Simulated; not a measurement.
# La2O8Nb2, r2SCAN: a self-consistent calculation at fixed positions

Program: an electronic-structure code (development build), plane waves with its own PAW datasets. The cell is a slab in vacuum. It was generated, and needn't be a real material.

## Input

Lengths are in Å, energies in eV and positions fractional. Keys for the starting density, mixing and convergence are left out.

```yaml
crystal:
  lattice:
    - [8.114134, 0.0, 0.0]
    - [3.508407, -9.671579, 0.0]
    - [0.0, 0.0, 18.35185295]
  atoms:
    - { symbol: La, position: [0.728426, 0.342932, 0.46703895] }
    - { symbol: La, position: [0.586405, 0.000939, 0.53683151] }
    - { symbol: O, position: [0.00793, 0.259249, 0.51962845] }
    - { symbol: O, position: [0.461738, 0.265038, 0.49659128] }
    - { symbol: O, position: [0.305168, 0.063993, 0.48098216] }
    - { symbol: O, position: [0.878623, 0.079528, 0.49553295] }
    - { symbol: O, position: [0.142348, 0.50923, 0.46316849] }
    - { symbol: O, position: [0.496526, 0.54874, 0.51688905] }
    - { symbol: O, position: [0.175561, 0.786408, 0.51677011] }
    - { symbol: O, position: [0.818066, 0.736167, 0.49117688] }
    - { symbol: Nb, position: [0.22586, 0.308315, 0.48225944] }
    - { symbol: Nb, position: [0.112954, 0.983899, 0.51649738] }
kpoints:
  mp_grid: { grid: [3, 2, 1], shift: [0.0, 0.5, 0.0] }
magnetization:
  spin_polarized: false
scf:
  occupations: { method: gaussian, width: 0.1187 }
  lower_state_search: "off"
hamiltonian:
  pseudopotentials: { kind: paw }
  xc: r2scan
efield:
  axis: 3
  dipole_correction: true
  amplitude: 0.114
basis:
  ecutwfc: 500
```

## Result

- Free energy: -26199.1254 eV per cell, -2183.2604 eV per atom (its zero depends on the PAW datasets)
- Energy extrapolated to zero smearing: -26199.0513 eV per cell
- Valence electrons: 96
- k-points at the start of the run: 3
- Spin: not polarised

Electrons near each atom are the smooth valence density's integral over a sphere (radii in Å: La 1.40, O 0.95, Nb 1.40). The spheres may overlap, only waves up to 11 Å⁻¹ are summed, and the values aren't ionic charges.

| Atom | Electrons |
|---|---|
| La 1 | 8.11 |
| La 2 | 8.02 |
| O 3 | 5.63 |
| O 4 | 5.75 |
| O 5 | 5.66 |
| O 6 | 5.71 |
| O 7 | 5.44 |
| O 8 | 5.33 |
| O 9 | 5.48 |
| O 10 | 5.26 |
| Nb 11 | 11.54 |
| Nb 12 | 11.55 |

Long-wave Fourier components of the smooth valence density, as its integral over the cell times exp(-iG·r), in electrons:

| h k l | d, Å | Re | Im |
|---|---|---|---|
| 0 0 1 | 18.352 | -93.6 | -0.61 |
| 0 1 0 | 9.672 | 10.2 | -20.4 |
| 0 0 2 | 9.176 | 86.6 | 1.18 |
| 0 1 1 | 8.556 | -12.9 | 24.4 |
| 0 1 -1 | 8.556 | -7.19 | 15.2 |
| 1 0 0 | 7.628 | 7.05 | -13.2 |
| 1 1 0 | 7.326 | 1.38 | 0.42 |
| 1 0 1 | 7.044 | -7.51 | 12.0 |
| 1 0 -1 | 7.044 | -6.54 | 14.0 |
| 1 1 1 | 6.804 | -0.54 | 1.29 |
| 1 1 -1 | 6.804 | -2.42 | -2.06 |
| 0 1 2 | 6.657 | 14.7 | -26.6 |
| 0 1 -2 | 6.657 | 4.15 | -9.80 |
| 0 0 3 | 6.117 | -76.6 | -1.66 |

This state isn't known to be the ground state.
